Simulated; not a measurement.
# NbN, r2SCAN +U: a self-consistent calculation at fixed positions

Program: an electronic-structure code (development build), plane waves with its own PAW datasets. The cell is a known structure type with other elements put in, at an estimated volume. It was generated, and needn't be a real material.

## Input

Lengths are in Å, energies in eV and positions fractional. Keys for the starting density, mixing and convergence are left out.

```yaml
crystal:
  lattice:
    - [0.0, 2.18707985, 2.18707985]
    - [2.18707985, 0.0, 2.18707985]
    - [2.18707985, 2.18707985, 0.0]
  atoms:
    - { symbol: Nb, position: [0.0, 0.0, 0.0], spin: 2.0 }
    - { symbol: "N", position: [0.5, 0.5, 0.5] }
kpoints:
  mp_grid: { grid: [7, 7, 7], shift: [0.0, 0.0, 0.0] }
magnetization:
  spin_polarized: true
scf:
  occupations: { method: fermi_dirac, width: 0.0888 }
hamiltonian:
  pseudopotentials: { kind: paw }
  xc: r2scan
  hubbard:
    projectors: all-electron-ortho-atomic
    sites: [{ species: Nb, l: d, u_eff: 1.08 }]
basis:
  ecutwfc: 500
```

## Result

- Free energy: -4949.4014 eV per cell, -2474.7007 eV per atom (its zero depends on the PAW datasets)
- Energy extrapolated to zero smearing: -4949.3899 eV per cell
- Valence electrons: 18
- k-points at the start of the run: 20
- Spin: collinear, with every site's spin moment under 0.01 μB

Electrons near each atom are the smooth valence density's integral over a sphere (radii in Å: Nb 1.40, N 1.02). The spheres may overlap, only waves up to 11 Å⁻¹ are summed, and the values aren't ionic charges.

| Atom | Electrons |
|---|---|
| Nb 1 | 11.78 |
| N 2 | 5.17 |

Eigenvalues of the Hubbard occupation matrices (spin up; spin down):

- Nb 1 4d: 0.31 0.31 0.44 0.44 0.44; 0.31 0.31 0.44 0.44 0.44

Long-wave Fourier components of the smooth valence density, as its integral over the cell times exp(-iG·r), in electrons:

| h k l | d, Å | Re | Im |
|---|---|---|---|
| 0 0 1 | 2.525 | 2.53 | 0.00 |
| 0 1 0 | 2.525 | 2.53 | 0.00 |
| 1 0 0 | 2.525 | 2.53 | 0.00 |
| 1 1 1 | 2.525 | 2.53 | 0.00 |
| 0 1 1 | 2.187 | 6.79 | 0.00 |
| 1 0 1 | 2.187 | 6.79 | 0.00 |
| 1 1 0 | 2.187 | 6.79 | 0.00 |
| 0 1 -1 | 1.546 | 3.12 | 0.00 |
| 1 0 -1 | 1.546 | 3.12 | 0.00 |
| 1 1 2 | 1.546 | 3.12 | 0.00 |
| 1 2 1 | 1.546 | 3.12 | 0.00 |
| 1 -1 0 | 1.546 | 3.12 | 0.00 |
| 2 1 1 | 1.546 | 3.12 | 0.00 |
| 0 1 2 | 1.319 | 0.41 | 0.00 |

This state isn't known to be the ground state.
